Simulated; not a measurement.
# TlClO4, r2SCAN: a self-consistent calculation at fixed positions

Program: an electronic-structure code (development build), plane waves with its own PAW datasets. The cell is a known structure type with other elements put in, at an estimated volume, with no exact symmetry. It was generated, and needn't be a real material.

## Input

Lengths are in Å, energies in eV and positions fractional. Keys for the starting density, mixing and convergence are left out.

```yaml
crystal:
  lattice:
    - [-0.00147675, 3.92554067, 3.91755956]
    - [3.92025126, -0.00801952, 3.92410233]
    - [3.91181127, 3.92364344, 0.00042048]
  atoms:
    - { symbol: Tl, position: [0.478937, 0.525633, 0.504536] }
    - { symbol: Cl, position: [0.995888, 0.989529, 0.009535] }
    - { symbol: O, position: [0.130569, 0.130933, 0.129904] }
    - { symbol: O, position: [0.621585, 0.121954, 0.129299] }
    - { symbol: O, position: [0.125623, 0.133477, 0.619069] }
    - { symbol: O, position: [0.121464, 0.63031, 0.125754] }
kpoints:
  mp_grid: { grid: [4, 4, 4], shift: [0.0, 0.5, 0.5] }
magnetization:
  spin_polarized: false
scf:
  occupations: { method: fermi_dirac, width: 0.0333 }
  lower_state_search: "off"
hamiltonian:
  pseudopotentials: { kind: paw }
  xc: r2scan
basis:
  ecutwfc: 500
```

## Result

- Free energy: -14803.8145 eV per cell, -2467.3024 eV per atom (its zero depends on the PAW datasets)
- Energy extrapolated to zero smearing: -14803.8145 eV per cell
- Valence electrons: 44
- k-points at the start of the run: 32
- Spin: not polarised

Electrons near each atom are the smooth valence density's integral over a sphere (radii in Å: Tl 1.40, Cl 1.28, O 0.95). The spheres may overlap, only waves up to 11 Å⁻¹ are summed, and the values aren't ionic charges.

| Atom | Electrons |
|---|---|
| Tl 1 | 11.06 |
| Cl 2 | 7.22 |
| O 3 | 5.43 |
| O 4 | 5.51 |
| O 5 | 5.45 |
| O 6 | 5.58 |

Long-wave Fourier components of the smooth valence density, as its integral over the cell times exp(-iG·r), in electrons:

| h k l | d, Å | Re | Im |
|---|---|---|---|
| 0 1 0 | 4.538 | 2.66 | -5.81 |
| 1 0 0 | 4.527 | 2.58 | -8.71 |
| 1 1 1 | 4.525 | 2.33 | 8.41 |
| 0 0 1 | 4.525 | 2.24 | -7.79 |
| 1 0 1 | 3.929 | 12.5 | 0.78 |
| 1 1 0 | 3.921 | 12.1 | 0.08 |
| 0 1 1 | 3.917 | 12.6 | -1.61 |
| 0 1 -1 | 2.777 | 8.76 | 0.16 |
| 1 -1 0 | 2.777 | 8.55 | 1.70 |
| 1 2 1 | 2.773 | 8.68 | -0.49 |
| 2 1 1 | 2.773 | 8.83 | 0.99 |
| 1 1 2 | 2.770 | 8.84 | -0.28 |
| 1 0 -1 | 2.768 | 8.72 | 1.31 |
| 1 -1 1 | 2.371 | -8.52 | 3.31 |

This state isn't known to be the ground state.
